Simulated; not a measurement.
# Pr4Au2P4O2S2ErNa, PBE: a self-consistent calculation at fixed positions

Program: an electronic-structure code (development build), plane waves with its own PAW datasets. The cell is a stack of two films. It was generated, and needn't be a real material.

## Input

Lengths are in Å, energies in eV and positions fractional. Keys for the starting density, mixing and convergence are left out.

```yaml
crystal:
  lattice:
    - [7.635061, -0.012894, -0.085573]
    - [-1.148528, -3.975117, -0.005244]
    - [-0.137033, 0.055091, 12.126285]
  atoms:
    - { symbol: Pr, position: [0.202594, 0.119482, 0.325179] }
    - { symbol: Pr, position: [0.36151, 0.639717, 0.06112] }
    - { symbol: Pr, position: [0.910279, 0.953609, 0.067219] }
    - { symbol: Pr, position: [0.607767, 0.858517, 0.375576] }
    - { symbol: Au, position: [0.901326, 0.413433, 0.470613] }
    - { symbol: Au, position: [0.518238, 0.767229, 0.651919] }
    - { symbol: P, position: [0.489452, 0.234678, 0.527635] }
    - { symbol: P, position: [0.925408, 0.932482, 0.572029] }
    - { symbol: P, position: [0.894894, 0.396777, 0.251428] }
    - { symbol: P, position: [0.648201, 0.336011, 0.180575] }
    - { symbol: O, position: [0.219905, 0.092538, 0.10672] }
    - { symbol: O, position: [0.372427, 0.642369, 0.289652] }
    - { symbol: S, position: [0.393502, 0.133828, 0.934191] }
    - { symbol: S, position: [0.881283, 0.378819, 0.812457] }
    - { symbol: Er, position: [0.628434, 0.720508, 0.881603] }
    - { symbol: Na, position: [0.193665, 0.003711, 0.737933] }
kpoints:
  mp_grid: { grid: [3, 5, 2], shift: [0.5, 0.0, 0.0] }
magnetization:
  spin_polarized: false
scf:
  occupations: { method: fermi_dirac }
  lower_state_search: "off"
hamiltonian:
  pseudopotentials: { kind: paw }
  xc: pbe
basis:
  ecutwfc: 420
```

## Result

- Free energy: -73582.4081 eV per cell, -4598.9005 eV per atom (its zero depends on the PAW datasets)
- Energy extrapolated to zero smearing: -73581.3607 eV per cell
- Valence electrons: 165
- k-points at the start of the run: 16
- Spin: not polarised

Electrons near each atom are the smooth valence density's integral over a sphere (radii in Å: Pr 1.40, Au 1.40, P 1.39, O 0.95, S 1.32, Er 1.40, Na 1.40). The spheres may overlap, only waves up to 11 Å⁻¹ are summed, and the values aren't ionic charges.

| Atom | Electrons |
|---|---|
| Pr 1 | 10.38 |
| Pr 2 | 10.57 |
| Pr 3 | 10.46 |
| Pr 4 | 10.64 |
| Au 5 | 17.96 |
| Au 6 | 17.78 |
| P 7 | 4.42 |
| P 8 | 4.38 |
| P 9 | 4.85 |
| P 10 | 4.76 |
| O 11 | 5.64 |
| O 12 | 5.72 |
| S 13 | 5.54 |
| S 14 | 5.13 |
| Er 15 | 20.09 |
| Na 16 | 8.23 |

Long-wave Fourier components of the smooth valence density, as its integral over the cell times exp(-iG·r), in electrons:

| h k l | d, Å | Re | Im |
|---|---|---|---|
| 0 0 1 | 12.124 | -1.87 | -2.08 |
| 1 0 0 | 7.337 | -20.2 | 11.0 |
| 1 0 -1 | 6.345 | 2.79 | 8.66 |
| 1 0 1 | 6.211 | -19.9 | -22.7 |
| 0 0 2 | 6.062 | 7.64 | 9.08 |
| 1 0 -2 | 4.730 | 24.3 | 17.3 |
| 1 0 2 | 4.619 | -7.31 | 11.4 |
| 0 0 3 | 4.041 | 4.56 | -7.30 |
| 1 -1 0 | 3.988 | 13.1 | 21.5 |
| 0 1 0 | 3.977 | 6.63 | 21.9 |
| 1 -1 -1 | 3.793 | 27.8 | -6.92 |
| 0 1 -1 | 3.789 | 25.7 | 7.87 |
| 1 -1 1 | 3.784 | 21.3 | 5.35 |
| 0 1 1 | 3.769 | -12.4 | 13.2 |

This state isn't known to be the ground state.
